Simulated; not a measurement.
# Ni2MnSb, LDA with spin-orbit coupling: a self-consistent calculation at fixed positions

Program: an electronic-structure code (development build), plane waves with its own PAW datasets. The cell matches entry 1538636 of the Crystallography Open Database, at 0.969 times its volume per atom.

## Input

Lengths are in Å, energies in eV and positions fractional. Keys for the starting density, mixing and convergence are left out.

```yaml
crystal:
  lattice:
    - [0.0, 2.98153092, 2.98153092]
    - [2.98153092, 0.0, 2.98153092]
    - [2.98153092, 2.98153092, 0.0]
  atoms:
    - { symbol: Ni, position: [0.25, 0.25, 0.25], spin: 2, spin_axis: [0.0, 0.70711, 0.70711] }
    - { symbol: Ni, position: [0.75, 0.75, 0.75], spin: 2, spin_axis: [0.0, 0.70711, 0.70711] }
    - { symbol: Mn, position: [0.0, 0.0, 0.0], spin: 4.5, spin_axis: [0.0, 0.70711, 0.70711] }
    - { symbol: Sb, position: [0.5, 0.5, 0.5] }
kpoints:
  mp_grid: { grid: [5, 5, 5], shift: [0.0, 0.0, 0.0] }
magnetization:
  noncollinear: true
  spin_orbit: true
scf:
  occupations: { method: fermi_dirac, width: 0.1059 }
hamiltonian:
  pseudopotentials: { kind: paw_fr }
  xc: lda
basis:
  ecutwfc: 420
```

## Result

- Free energy: -21727.0836 eV per cell, -5431.7709 eV per atom (its zero depends on the PAW datasets)
- Energy extrapolated to zero smearing: -21727.0433 eV per cell
- Valence electrons: 66
- k-points at the start of the run: 27
- Spin: spinor wavefunctions
- Total spin moment of the cell: about (0.0, 2.7, 2.7) μB

Electrons near each atom are the smooth valence density's integral over a sphere (radii in Å: Ni 1.38, Mn 1.40, Sb 1.40). The spheres may overlap, only waves up to 11 Å⁻¹ are summed, and the values aren't ionic charges. The spin moments are the program's own, under a smooth weight round each atom that overlaps its neighbours', so an atom can show some of a neighbour's spin and they needn't add up to the total.

| Atom | Electrons | Spin moment (x, y, z), μB |
|---|---|---|
| Ni 1 | 18.01 | 0.00, 0.14, 0.14 |
| Ni 2 | 18.01 | 0.00, 0.14, 0.14 |
| Mn 3 | 14.59 | 0.00, 2.23, 2.23 |
| Sb 4 | 13.52 | 0.00, 0.00, 0.00 |

Long-wave Fourier components of the smooth valence density, as its integral over the cell times exp(-iG·r), in electrons:

| h k l | d, Å | Re | Im |
|---|---|---|---|
| 0 0 1 | 3.443 | 1.39 | 0.00 |
| 0 1 0 | 3.443 | 1.39 | 0.00 |
| 1 0 0 | 3.443 | 1.39 | 0.00 |
| 1 1 1 | 3.443 | 1.39 | 0.00 |
| 0 1 1 | 2.982 | -8.06 | 0.00 |
| 1 0 1 | 2.982 | -8.06 | 0.00 |
| 1 1 0 | 2.982 | -8.06 | 0.00 |
| 0 1 -1 | 2.108 | 36.0 | 0.00 |
| 1 0 -1 | 2.108 | 36.0 | 0.00 |
| 1 1 2 | 2.108 | 36.0 | 0.00 |
| 1 2 1 | 2.108 | 36.0 | 0.00 |
| 1 -1 0 | 2.108 | 36.0 | 0.00 |
| 2 1 1 | 2.108 | 36.0 | 0.00 |
| 0 1 2 | 1.798 | 1.58 | 0.00 |

This state isn't known to be the ground state.
